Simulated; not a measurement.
# Ir4B4La2, a composed functional: a self-consistent calculation at fixed positions

Program: an electronic-structure code (development build), plane waves with its own PAW datasets. The cell is a known structure type with other elements put in, then strained and with its atoms displaced. It was generated, and needn't be a real material.

## Input

Lengths are in Å, energies in eV and positions fractional. Keys for the starting density, mixing and convergence are left out.

```yaml
crystal:
  lattice:
    - [0.085986, 4.77442, 3.114259]
    - [-0.034778, -4.594721, 2.834245]
    - [5.320561, -0.021317, -2.928969]
  atoms:
    - { symbol: Ir, position: [0.761199, 0.481724, 0.015185] }
    - { symbol: Ir, position: [0.01876, 0.779758, 0.522014] }
    - { symbol: Ir, position: [0.263516, 0.500185, 0.011521] }
    - { symbol: Ir, position: [0.015426, 0.282645, 0.506181] }
    - { symbol: B, position: [0.680783, 0.747402, 0.24865] }
    - { symbol: B, position: [0.027145, 0.462907, 0.283036] }
    - { symbol: B, position: [0.313828, 0.173398, 0.746209] }
    - { symbol: B, position: [0.963958, 0.572486, 0.739023] }
    - { symbol: La, position: [0.353854, 0.142451, 0.23988] }
    - { symbol: La, position: [0.646341, 0.841629, 0.756614] }
kpoints:
  mp_grid: { grid: [4, 4, 4], shift: [0.5, 0.5, 0.0] }
magnetization:
  spin_polarized: false
scf:
  occupations: { method: fermi_dirac }
  lower_state_search: "off"
hamiltonian:
  pseudopotentials: { kind: paw }
  xc: { exchange: r2scan, correlation: pbesol }
basis:
  ecutwfc: 500
```

## Result

- Free energy: -61031.4589 eV per cell, -6103.1459 eV per atom (its zero depends on the PAW datasets)
- Energy extrapolated to zero smearing: -61031.3924 eV per cell
- Valence electrons: 102
- k-points at the start of the run: 32
- Spin: not polarised

Electrons near each atom are the smooth valence density's integral over a sphere (radii in Å: Ir 1.40, B 1.15, La 1.40). The spheres may overlap, only waves up to 11 Å⁻¹ are summed, and the values aren't ionic charges.

| Atom | Electrons |
|---|---|
| Ir 1 | 16.56 |
| Ir 2 | 17.00 |
| Ir 3 | 16.40 |
| Ir 4 | 16.66 |
| B 5 | 3.27 |
| B 6 | 3.80 |
| B 7 | 3.32 |
| B 8 | 3.36 |
| La 9 | 8.32 |
| La 10 | 8.30 |

Long-wave Fourier components of the smooth valence density, as its integral over the cell times exp(-iG·r), in electrons:

| h k l | d, Å | Re | Im |
|---|---|---|---|
| 0 0 1 | 5.344 | 0.20 | 0.15 |
| 1 0 0 | 4.695 | 20.8 | -2.82 |
| 1 -1 0 | 4.677 | 1.80 | -1.34 |
| 1 0 -1 | 4.594 | -20.6 | 0.41 |
| 0 1 0 | 4.442 | -21.8 | -0.40 |
| 0 1 -1 | 4.442 | -15.4 | -4.48 |
| 1 -1 1 | 3.564 | -5.08 | 0.38 |
| 1 -1 -1 | 3.477 | 4.64 | -0.48 |
| 1 1 -1 | 2.970 | 3.20 | 0.05 |
| 1 0 1 | 2.970 | -24.3 | 3.95 |
| 1 0 -2 | 2.894 | 22.2 | 0.70 |
| 0 1 1 | 2.878 | -23.8 | 1.24 |
| 0 1 -2 | 2.878 | -22.9 | -4.41 |
| 2 -1 0 | 2.758 | 7.20 | -3.42 |

This state isn't known to be the ground state.
